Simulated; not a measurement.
# Rb3, PBE: a self-consistent calculation at fixed positions

Program: an electronic-structure code (development build), plane waves with its own PAW datasets. The system is an isolated atom, molecule or cluster in a periodic box.

## Input

Lengths are in Å, energies in eV and positions fractional. Keys for the starting density, mixing and convergence are left out.

```yaml
crystal:
  lattice:
    - [14.471166, 0.0, 0.0]
    - [0.0, 16.938173, 0.0]
    - [0.0, 0.0, 13.643563]
  atoms:
    - { symbol: Rb, position: [0.411285416, 0.510835738, 0.532453544] }
    - { symbol: Rb, position: [0.588714584, 0.648617374, 0.436233531] }
    - { symbol: Rb, position: [0.579170014, 0.351382626, 0.563766469] }
kpoints:
  mp_grid: { grid: [1, 1, 1], shift: [0.0, 0.0, 0.0] }
magnetization:
  spin_polarized: false
scf:
  occupations: { method: fermi_dirac, width: 0.0244 }
  lower_state_search: "off"
hamiltonian:
  pseudopotentials: { kind: paw }
  xc: pbe
total_charge: 1
basis:
  ecutwfc: 420
```

## Result

- Free energy: -9798.2934 eV per cell, -3266.0978 eV per atom (its zero depends on the PAW datasets)
- Energy extrapolated to zero smearing: -9798.2934 eV per cell
- Valence electrons: 26
- k-points at the start of the run: 1
- Spin: not polarised

Electrons near each atom are the smooth valence density's integral over a sphere (radii in Å: Rb 1.40). The spheres may overlap, only waves up to 11 Å⁻¹ are summed, and the values aren't ionic charges.

| Atom | Electrons |
|---|---|
| Rb 1 | 7.43 |
| Rb 2 | 7.42 |
| Rb 3 | 7.42 |

Long-wave Fourier components of the smooth valence density, as its integral over the cell times exp(-iG·r), in electrons:

| h k l | d, Å | Re | Im |
|---|---|---|---|
| 0 1 0 | 16.938 | -18.6 | 0.57 |
| 1 0 0 | 14.471 | -21.6 | 3.90 |
| 0 0 1 | 13.644 | -23.4 | 1.69 |
| 1 1 0 | 11.002 | 15.4 | -0.93 |
| 1 -1 0 | 11.002 | 15.5 | -0.37 |
| 0 1 1 | 10.625 | 21.7 | -2.18 |
| 0 1 -1 | 10.625 | 12.1 | 1.09 |
| 1 0 1 | 9.927 | 20.4 | -4.70 |
| 1 0 -1 | 9.927 | 18.5 | -1.75 |
| 1 1 1 | 8.565 | -18.9 | 4.43 |
| 1 1 -1 | 8.565 | -9.07 | -3.19 |
| 1 -1 1 | 8.565 | -10.9 | -0.96 |
| 1 -1 -1 | 8.565 | -17.2 | 1.08 |
| 0 2 0 | 8.469 | 3.61 | -1.04 |

This state isn't known to be the ground state.
